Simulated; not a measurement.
# Ni2F4, PBE +U: a self-consistent calculation at fixed positions

Program: an electronic-structure code (development build), plane waves with its own PAW datasets. The cell is strained, with displaced atoms. It was generated, and needn't be a real material.

## Input

Lengths are in Å, energies in eV and positions fractional. Keys for the starting density, mixing and convergence are left out.

```yaml
crystal:
  lattice:
    - [4.776589, -7.0e-05, 0.035909]
    - [-7.0e-05, 4.768007, 0.014243]
    - [0.023815, 0.009446, 3.15137]
  atoms:
    - { symbol: Ni, position: [0.980133, 0.967759, 0.993373] }
    - { symbol: Ni, position: [0.510972, 0.48167, 0.498699] }
    - { symbol: F, position: [0.309307, 0.308172, 0.049488] }
    - { symbol: F, position: [0.217753, 0.788599, 0.495086] }
    - { symbol: F, position: [0.732076, 0.728093, 0.995958] }
    - { symbol: F, position: [0.801536, 0.20224, 0.480801] }
kpoints:
  mp_grid: { grid: [4, 4, 6], shift: [0.5, 0.0, 0.5] }
magnetization:
  spin_polarized: true
scf:
  occupations: { method: gaussian, width: 0.0305 }
hamiltonian:
  pseudopotentials: { kind: paw }
  xc: pbe
  hubbard:
    projectors: all-electron-ortho-atomic
    sites: [{ species: Ni, l: d, u: 5.69, j: 0.42 }]
basis:
  ecutwfc: 420
```

## Result

- Free energy: -14909.8797 eV per cell, -2484.9800 eV per atom (its zero depends on the PAW datasets)
- Energy extrapolated to zero smearing: -14909.8797 eV per cell
- Valence electrons: 64
- k-points at the start of the run: 48
- Spin: collinear
- Total spin moment of the cell: about 0.0 μB

Electrons near each atom are the smooth valence density's integral over a sphere (radii in Å: Ni 1.38, F 0.96). The spheres may overlap, only waves up to 11 Å⁻¹ are summed, and the values aren't ionic charges. The spin moments are the program's own, from other spheres that don't overlap.

| Atom | Electrons | Spin moment, μB |
|---|---|---|
| Ni 1 | 18.00 | -1.59 |
| Ni 2 | 17.39 | 1.71 |
| F 3 | 6.72 | 0.05 |
| F 4 | 6.72 | -0.03 |
| F 5 | 6.86 | -0.01 |
| F 6 | 6.74 | -0.02 |

Long-wave Fourier components of the smooth valence density, as its integral over the cell times exp(-iG·r), in electrons:

| h k l | d, Å | Re | Im |
|---|---|---|---|
| 1 0 0 | 4.776 | 0.20 | 3.17 |
| 0 1 0 | 4.768 | 0.06 | 1.80 |
| 1 -1 0 | 3.374 | 29.3 | -2.95 |
| 1 1 0 | 3.374 | 28.9 | 7.29 |
| 0 0 1 | 3.151 | -0.23 | -1.99 |
| 1 0 1 | 2.649 | 18.9 | 2.41 |
| 0 1 1 | 2.636 | 17.5 | 5.33 |
| 0 1 -1 | 2.622 | 21.7 | 3.45 |
| 1 0 -1 | 2.612 | 21.1 | 0.49 |
| 2 0 0 | 2.388 | 7.15 | 4.46 |
| 0 2 0 | 2.384 | 6.39 | 8.83 |
| 1 1 1 | 2.320 | -16.7 | 5.95 |
| 1 -1 1 | 2.311 | 17.2 | 0.07 |
| 1 -1 -1 | 2.296 | 16.6 | 0.72 |

This state isn't known to be the ground state.
